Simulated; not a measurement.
# Mg2Sn12, r2SCAN: a self-consistent calculation at fixed positions

Program: an electronic-structure code (development build), plane waves with its own PAW datasets. The cell is a known structure type with other elements put in, at an estimated volume. It was generated, and needn't be a real material.

## Input

Lengths are in Å, energies in eV and positions fractional. Keys for the starting density, mixing and convergence are left out.

```yaml
crystal:
  lattice:
    - [5.009587, 0.0, 0.0]
    - [2.504794, -5.66034, 0.0]
    - [0.0, 0.0, -13.009801]
  atoms:
    - { symbol: Mg, position: [0.2696, 0.4608, 0.75] }
    - { symbol: Mg, position: [0.7304, 0.5392, 0.25] }
    - { symbol: Sn, position: [0.249, 0.502, 0.4643] }
    - { symbol: Sn, position: [0.751, 0.498, 0.9643] }
    - { symbol: Sn, position: [0.751, 0.498, 0.5357] }
    - { symbol: Sn, position: [0.249, 0.502, 0.0357] }
    - { symbol: Sn, position: [0.446, 0.108, 0.356] }
    - { symbol: Sn, position: [0.554, 0.892, 0.856] }
    - { symbol: Sn, position: [0.554, 0.892, 0.644] }
    - { symbol: Sn, position: [0.446, 0.108, 0.144] }
    - { symbol: Sn, position: [0.0234, 0.9532, 0.402] }
    - { symbol: Sn, position: [0.9766, 0.0468, 0.902] }
    - { symbol: Sn, position: [0.9766, 0.0468, 0.598] }
    - { symbol: Sn, position: [0.0234, 0.9532, 0.098] }
kpoints:
  mp_grid: { grid: [4, 3, 2], shift: [0.0, 0.0, 0.0] }
magnetization:
  spin_polarized: false
scf:
  occupations: { method: fermi_dirac }
  lower_state_search: "off"
hamiltonian:
  pseudopotentials: { kind: paw }
  xc: r2scan
basis:
  ecutwfc: 500
```

## Result

- Free energy: -76309.7771 eV per cell, -5450.6984 eV per atom (its zero depends on the PAW datasets)
- Energy extrapolated to zero smearing: -76309.7205 eV per cell
- Valence electrons: 188
- k-points at the start of the run: 14
- Spin: not polarised

Electrons near each atom are the smooth valence density's integral over a sphere (radii in Å: Mg 1.40, Sn 1.40). The spheres may overlap, only waves up to 11 Å⁻¹ are summed, and the values aren't ionic charges.

| Atom | Electrons |
|---|---|
| Mg 1 | 8.62 |
| Mg 2 | 8.62 |
| Sn 3 | 12.53 |
| Sn 4 | 12.53 |
| Sn 5 | 12.53 |
| Sn 6 | 12.53 |
| Sn 7 | 12.47 |
| Sn 8 | 12.47 |
| Sn 9 | 12.47 |
| Sn 10 | 12.47 |
| Sn 11 | 12.51 |
| Sn 12 | 12.51 |
| Sn 13 | 12.51 |
| Sn 14 | 12.51 |

Long-wave Fourier components of the smooth valence density, as its integral over the cell times exp(-iG·r), in electrons:

| h k l | d, Å | Re | Im |
|---|---|---|---|
| 0 0 2 | 6.505 | 30.8 | 0.00 |
| 0 1 0 | 5.660 | 17.7 | 0.00 |
| 0 1 1 | 5.190 | -10.5 | 0.00 |
| 0 1 -1 | 5.190 | 10.5 | 0.00 |
| 1 1 0 | 4.581 | 0.30 | 0.00 |
| 1 0 0 | 4.581 | 0.27 | 0.00 |
| 1 0 1 | 4.321 | -7.92 | 0.00 |
| 1 0 -1 | 4.321 | 7.92 | 0.00 |
| 1 1 1 | 4.321 | 7.90 | 0.00 |
| 1 1 -1 | 4.321 | -7.90 | 0.00 |
| 0 1 2 | 4.270 | -16.4 | 0.00 |
| 0 1 -2 | 4.270 | -16.4 | 0.00 |
| 1 0 2 | 3.745 | 23.4 | 0.00 |
| 1 0 -2 | 3.745 | 23.4 | 0.00 |

This state isn't known to be the ground state.
